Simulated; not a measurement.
# Sb2TeSe2, r2SCAN with spin-orbit coupling: a self-consistent calculation at fixed positions

Program: an electronic-structure code (development build), plane waves with its own PAW datasets. The cell matches entry 1008844 of the Crystallography Open Database, at 1.019 times its volume per atom.

## Input

Lengths are in Å, energies in eV and positions fractional. Keys for the starting density, mixing and convergence are left out.

```yaml
crystal:
  lattice:
    - [2.069112, 3.5838, 0.0]
    - [-2.069112, 3.5838, 0.0]
    - [0.0, -2.3892, 9.89437]
  atoms:
    - { symbol: Sb, position: [0.39, 0.39, 0.17] }
    - { symbol: Sb, position: [0.5988, 0.5988, 0.7964] }
    - { symbol: Te, position: [0.208, 0.208, 0.624] }
    - { symbol: Se, position: [0.779, 0.779, 0.337] }
    - { symbol: Se, position: [0.9951, 0.9951, 0.9853] }
kpoints:
  mp_grid: { grid: [5, 5, 2], shift: [0.5, 0.5, 0.5] }
magnetization:
  noncollinear: true
  spin_orbit: true
scf:
  occupations: { method: fermi_dirac, width: 0.0303 }
hamiltonian:
  pseudopotentials: { kind: paw_fr }
  xc: r2scan
basis:
  ecutwfc: 500
```

## Result

- Free energy: -30910.7847 eV per cell, -6182.1569 eV per atom (its zero depends on the PAW datasets)
- Energy extrapolated to zero smearing: -30910.7847 eV per cell
- Valence electrons: 78
- k-points at the start of the run: 15
- Spin: spinor wavefunctions, with every site's spin moment under 0.01 μB

Electrons near each atom are the smooth valence density's integral over a sphere (radii in Å: Sb 1.40, Te 1.40, Se 1.40). The spheres may overlap, only waves up to 11 Å⁻¹ are summed, and the values aren't ionic charges.

| Atom | Electrons |
|---|---|
| Sb 1 | 12.80 |
| Sb 2 | 12.93 |
| Te 3 | 14.07 |
| Se 4 | 14.86 |
| Se 5 | 14.97 |

Long-wave Fourier components of the smooth valence density, as the integral over the cell of the density times exp(-iG·r), in electrons:

| h k l | d, Å | Re | Im |
|---|---|---|---|
| 0 0 1 | 9.894 | 7.39 | 0.03 |
| 0 0 2 | 4.947 | -8.88 | -1.56 |
| 1 1 -1 | 3.558 | 1.18 | -1.30 |
| 0 1 0 | 3.558 | 1.18 | 1.30 |
| 1 0 0 | 3.558 | 1.18 | 1.30 |
| 1 1 0 | 3.484 | -3.35 | -0.04 |
| 0 1 -1 | 3.484 | -3.35 | 0.04 |
| 1 0 -1 | 3.484 | -3.35 | 0.04 |
| 0 0 3 | 3.298 | 13.0 | 4.15 |
| 1 1 -2 | 3.227 | 8.71 | -0.20 |
| 0 1 1 | 3.227 | 8.71 | 0.20 |
| 1 0 1 | 3.227 | 8.71 | 0.20 |
| 1 1 1 | 3.068 | 46.4 | 9.19 |
| 0 1 -2 | 3.068 | 46.3 | -9.19 |

This state isn't known to be the ground state.
